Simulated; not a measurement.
# Ni5La, PBEsol +U: a self-consistent calculation at fixed positions

Program: an electronic-structure code (development build), plane waves with its own PAW datasets. The cell is a known structure type with other elements put in, at an estimated volume. It was generated, and needn't be a real material.

## Input

Lengths are in Å, energies in eV and positions fractional. Keys for the starting density, mixing and convergence are left out.

```yaml
crystal:
  lattice:
    - [4.990963, 0.0, 0.0]
    - [-2.495481, 4.322303, 0.0]
    - [0.0, 0.0, 4.015484]
  atoms:
    - { symbol: Ni, position: [0.3333, 0.6667, 0.0] }
    - { symbol: Ni, position: [0.6666, 0.3333, 0.0] }
    - { symbol: La, position: [0.0, 0.0, 0.0] }
    - { symbol: Ni, position: [0.5, 0.0, 0.5] }
    - { symbol: Ni, position: [0.5, 0.5, 0.5] }
    - { symbol: Ni, position: [0.0, 0.5, 0.5] }
kpoints:
  mp_grid: { grid: [4, 4, 5], shift: [0.0, 0.0, 0.0] }
magnetization:
  spin_polarized: false
scf:
  occupations: { method: cold, width: 0.0145 }
  lower_state_search: "off"
hamiltonian:
  pseudopotentials: { kind: paw }
  xc: pbesol
  hubbard:
    projectors: all-electron-ortho-atomic
    sites: [{ species: La, l: f, u_eff: 7.31 }]
basis:
  ecutwfc: 420
```

## Result

- Free energy: -35186.9462 eV per cell, -5864.4910 eV per atom (its zero depends on the PAW datasets)
- Energy extrapolated to zero smearing: -35186.9461 eV per cell
- Valence electrons: 101
- k-points at the start of the run: 21
- Spin: not polarised

Electrons near each atom are the smooth valence density's integral over a sphere (radii in Å: Ni 1.38, La 1.40). The spheres may overlap, only waves up to 11 Å⁻¹ are summed, and the values aren't ionic charges.

| Atom | Electrons |
|---|---|
| Ni 1 | 17.85 |
| Ni 2 | 17.85 |
| La 3 | 8.26 |
| Ni 4 | 17.88 |
| Ni 5 | 17.88 |
| Ni 6 | 17.88 |

Eigenvalues of the Hubbard occupation matrices (for one spin):

- La 3 4f: 0.01 0.01 0.01 0.01 0.01 0.01 0.01

Long-wave Fourier components of the smooth valence density, as its integral over the cell times exp(-iG·r), in electrons:

| h k l | d, Å | Re | Im |
|---|---|---|---|
| 0 1 0 | 4.322 | -24.7 | 0.00 |
| 1 0 0 | 4.322 | -24.7 | 0.00 |
| 1 -1 0 | 4.322 | -24.7 | 0.00 |
| 0 0 1 | 4.016 | -9.16 | 0.00 |
| 0 1 1 | 2.942 | 3.85 | 0.00 |
| 0 1 -1 | 2.942 | 3.85 | 0.00 |
| 1 0 1 | 2.942 | 3.84 | 0.00 |
| 1 0 -1 | 2.942 | 3.84 | 0.00 |
| 1 -1 1 | 2.942 | 3.84 | 0.00 |
| 1 -1 -1 | 2.942 | 3.84 | 0.00 |
| 1 1 0 | 2.495 | 14.9 | 0.01 |
| 1 -2 0 | 2.495 | 14.9 | 0.01 |
| 2 -1 0 | 2.495 | 14.9 | 0.02 |
| 0 2 0 | 2.161 | 24.0 | 0.00 |

This state isn't known to be the ground state.
